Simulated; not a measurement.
# NaTmC2, PBE: a self-consistent calculation at fixed positions

Program: an electronic-structure code (development build), plane waves with its own PAW datasets. The cell is a known structure type with other elements put in, then strained and with its atoms displaced. It was generated, and needn't be a real material.

## Input

Lengths are in Å, energies in eV and positions fractional. Keys for the starting density, mixing and convergence are left out.

```yaml
crystal:
  lattice:
    - [3.248634, -0.051376, 0.007054]
    - [-1.66881, 2.902426, -0.025517]
    - [0.041745, -1.961318, 5.737705]
  atoms:
    - { symbol: Na, position: [0.503793, 0.99428, 0.491559] }
    - { symbol: Tm, position: [0.001707, 0.003588, 0.998776], spin: 2.0 }
    - { symbol: C, position: [0.269749, 0.518643, 0.777774] }
    - { symbol: C, position: [0.742692, 0.482796, 0.199707] }
kpoints:
  mp_grid: { grid: [6, 7, 3], shift: [0.0, 0.0, 0.0] }
magnetization:
  spin_polarized: true
scf:
  occupations: { method: tetrahedron }
hamiltonian:
  pseudopotentials: { kind: paw }
  xc: pbe
basis:
  ecutwfc: 420
```

## Result

- Free energy: -14894.6240 eV per cell, -3723.6560 eV per atom (its zero depends on the PAW datasets)
- Valence electrons: 40
- k-points at the start of the run: 64
- Spin: collinear
- Total spin moment of the cell: about 1.2 μB

Electrons near each atom are the smooth valence density's integral over a sphere (radii in Å: Na 1.40, Tm 1.40, C 1.06). The spheres may overlap, only waves up to 11 Å⁻¹ are summed, and the values aren't ionic charges. The spin moments are the program's own, from other spheres that don't overlap.

| Atom | Electrons | Spin moment, μB |
|---|---|---|
| Na 1 | 8.50 | 0.00 |
| Tm 2 | 21.56 | 1.35 |
| C 3 | 3.56 | -0.11 |
| C 4 | 3.64 | -0.03 |

Long-wave Fourier components of the smooth valence density, as its integral over the cell times exp(-iG·r), in electrons:

| h k l | d, Å | Re | Im |
|---|---|---|---|
| 0 0 1 | 5.723 | 13.9 | -0.16 |
| 0 0 2 | 2.861 | 17.9 | 0.35 |
| 0 1 -1 | 2.843 | 8.02 | -0.32 |
| 1 -1 0 | 2.822 | 8.46 | 0.55 |
| 1 0 0 | 2.753 | 8.02 | 0.03 |
| 1 -1 1 | 2.728 | 17.1 | 0.10 |
| 0 1 0 | 2.714 | 17.0 | -0.08 |
| 1 0 -1 | 2.657 | 16.9 | -0.31 |
| 0 1 -2 | 2.406 | 22.6 | -1.41 |
| 1 -1 -1 | 2.372 | 22.5 | -0.97 |
| 1 0 1 | 2.335 | 22.1 | 0.24 |
| 1 -1 2 | 2.212 | 5.54 | -0.05 |
| 0 1 1 | 2.188 | 5.77 | -0.74 |
| 1 0 -2 | 2.170 | 5.65 | 0.60 |

This state isn't known to be the ground state. An open f shell has many self-consistent states, and a run often ends in a higher one.
